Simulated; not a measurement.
# O2N2Br6, BLYP: a self-consistent calculation at fixed positions

Program: an electronic-structure code (development build), plane waves with its own PAW datasets. The cell is a known structure type with other elements put in, then strained and with its atoms displaced. It was generated, and needn't be a real material.

## Input

Lengths are in Å, energies in eV and positions fractional. Keys for the starting density, mixing and convergence are left out.

```yaml
crystal:
  lattice:
    - [0.016883, 3.692839, 0.009018]
    - [8.119953, -1.809542, -0.087365]
    - [3.686104, -0.003572, -8.174235]
  atoms:
    - { symbol: O, position: [0.725798, 0.459641, 0.571544] }
    - { symbol: O, position: [0.264475, 0.536663, 0.420357] }
    - { symbol: "N", position: [0.206277, 0.404226, 0.676297] }
    - { symbol: "N", position: [0.809815, 0.607918, 0.319391] }
    - { symbol: Br, position: [0.340194, 0.665399, 0.746124] }
    - { symbol: Br, position: [0.65745, 0.323337, 0.251644] }
    - { symbol: Br, position: [0.61852, 0.231963, 0.92712] }
    - { symbol: Br, position: [0.378535, 0.769907, 0.061128] }
    - { symbol: Br, position: [0.053726, 0.095683, 0.650243] }
    - { symbol: Br, position: [0.962748, 0.900636, 0.354363] }
kpoints:
  mp_grid: { grid: [5, 3, 3], shift: [0.0, 0.5, 0.5] }
magnetization:
  spin_polarized: false
scf:
  occupations: { method: methfessel_paxton, width: 0.2739 }
  lower_state_search: "off"
hamiltonian:
  pseudopotentials: { kind: paw }
  xc: blyp
basis:
  ecutwfc: 420
```

## Result

- Free energy: -18658.1886 eV per cell, -1865.8189 eV per atom (its zero depends on the PAW datasets)
- Energy extrapolated to zero smearing: -18658.1772 eV per cell
- Valence electrons: 64
- k-points at the start of the run: 23
- Spin: not polarised

Electrons near each atom are the smooth valence density's integral over a sphere (radii in Å: O 0.95, N 1.02, Br 1.40). The spheres may overlap, only waves up to 11 Å⁻¹ are summed, and the values aren't ionic charges.

| Atom | Electrons |
|---|---|
| O 1 | 5.21 |
| O 2 | 5.21 |
| N 3 | 4.08 |
| N 4 | 4.07 |
| Br 5 | 5.74 |
| Br 6 | 5.72 |
| Br 7 | 5.74 |
| Br 8 | 5.74 |
| Br 9 | 5.74 |
| Br 10 | 5.73 |

Long-wave Fourier components of the smooth valence density, as its integral over the cell times exp(-iG·r), in electrons:

| h k l | d, Å | Re | Im |
|---|---|---|---|
| 0 0 1 | 8.136 | -10.6 | 0.20 |
| 0 1 0 | 7.375 | -12.8 | 0.05 |
| 0 1 1 | 7.165 | 14.5 | -0.02 |
| 0 1 -1 | 4.588 | 2.91 | 0.10 |
| 0 1 2 | 4.437 | -2.58 | 0.38 |
| 0 0 2 | 4.068 | -4.09 | 0.50 |
| 0 2 1 | 4.062 | -12.1 | 0.40 |
| 0 2 0 | 3.688 | 1.54 | -0.09 |
| 1 0 0 | 3.591 | -1.12 | -0.59 |
| 0 2 2 | 3.583 | 5.32 | 0.60 |
| 1 -1 0 | 3.573 | -1.08 | -0.47 |
| 1 0 1 | 3.410 | -1.37 | -0.38 |
| 1 -1 -1 | 3.408 | -0.95 | -0.10 |
| 1 0 -1 | 3.173 | -13.6 | 0.62 |

This state isn't known to be the ground state.
